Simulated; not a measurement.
# C4NPH6, r2SCAN: a self-consistent calculation at fixed positions

Program: an electronic-structure code (development build), plane waves with its own PAW datasets. The system is an isolated atom, molecule or cluster in a periodic box.

## Input

Lengths are in Å, energies in eV and positions fractional. Keys for the starting density, mixing and convergence are left out.

```yaml
crystal:
  lattice:
    - [11.107172, 0.0, 0.0]
    - [0.0, 11.685274, 0.0]
    - [0.0, 0.0, 12.66015]
  atoms:
    - { symbol: C, position: [0.541138145, 0.541261444, 0.391928035] }
    - { symbol: "N", position: [0.439688923, 0.485247531, 0.429097217] }
    - { symbol: C, position: [0.468854796, 0.434054509, 0.53024792] }
    - { symbol: P, position: [0.60072212, 0.648687311, 0.487580173] }
    - { symbol: C, position: [0.598564642, 0.594108218, 0.597501952] }
    - { symbol: C, position: [0.549590221, 0.463742308, 0.608925041] }
    - { symbol: H, position: [0.517127048, 0.593969582, 0.324260383] }
    - { symbol: H, position: [0.61180429, 0.482911585, 0.360654405] }
    - { symbol: H, position: [0.369597686, 0.553697528, 0.463529395] }
    - { symbol: H, position: [0.435130425, 0.351312689, 0.541438807] }
    - { symbol: H, position: [0.630402314, 0.636420406, 0.667390633] }
    - { symbol: H, position: [0.558733175, 0.418424732, 0.675739617] }
kpoints:
  mp_grid: { grid: [1, 1, 1], shift: [0.0, 0.0, 0.0] }
magnetization:
  spin_polarized: false
scf:
  occupations: { method: fixed }
  lower_state_search: "off"
hamiltonian:
  pseudopotentials: { kind: paw }
  xc: r2scan
basis:
  ecutwfc: 500
```

## Result

- Free energy: -2242.7340 eV per cell, -186.8945 eV per atom (its zero depends on the PAW datasets)
- Valence electrons: 32
- k-points at the start of the run: 1
- Spin: not polarised

Electrons near each atom are the smooth valence density's integral over a sphere (radii in Å: C 1.06, N 1.02, P 1.39, H 0.66). The spheres may overlap, only waves up to 11 Å⁻¹ are summed, and the values aren't ionic charges.

| Atom | Electrons |
|---|---|
| C 1 | 4.77 |
| N 2 | 5.43 |
| C 3 | 4.67 |
| P 4 | 5.50 |
| C 5 | 4.46 |
| C 6 | 4.48 |
| H 7 | 0.89 |
| H 8 | 0.85 |
| H 9 | 0.70 |
| H 10 | 0.94 |
| H 11 | 0.88 |
| H 12 | 0.98 |

Long-wave Fourier components of the smooth valence density, as its integral over the cell times exp(-iG·r), in electrons:

| h k l | d, Å | Re | Im |
|---|---|---|---|
| 0 0 1 | 12.660 | -26.0 | 0.58 |
| 0 1 0 | 11.685 | -26.5 | 4.26 |
| 1 0 0 | 11.107 | -27.3 | 5.31 |
| 0 1 1 | 8.587 | 22.1 | -3.40 |
| 0 1 -1 | 8.587 | 20.7 | -3.36 |
| 1 0 1 | 8.349 | 20.0 | -3.95 |
| 1 0 -1 | 8.349 | 24.4 | -3.46 |
| 1 1 0 | 8.051 | 18.6 | -6.21 |
| 1 -1 0 | 8.051 | 27.1 | -0.68 |
| 1 1 1 | 6.793 | -13.9 | 3.59 |
| 1 1 -1 | 6.793 | -15.8 | 5.01 |
| 1 -1 1 | 6.793 | -19.3 | 0.41 |
| 1 -1 -1 | 6.793 | -24.9 | -0.29 |
| 0 0 2 | 6.330 | 12.7 | -0.43 |

This state isn't known to be the ground state.
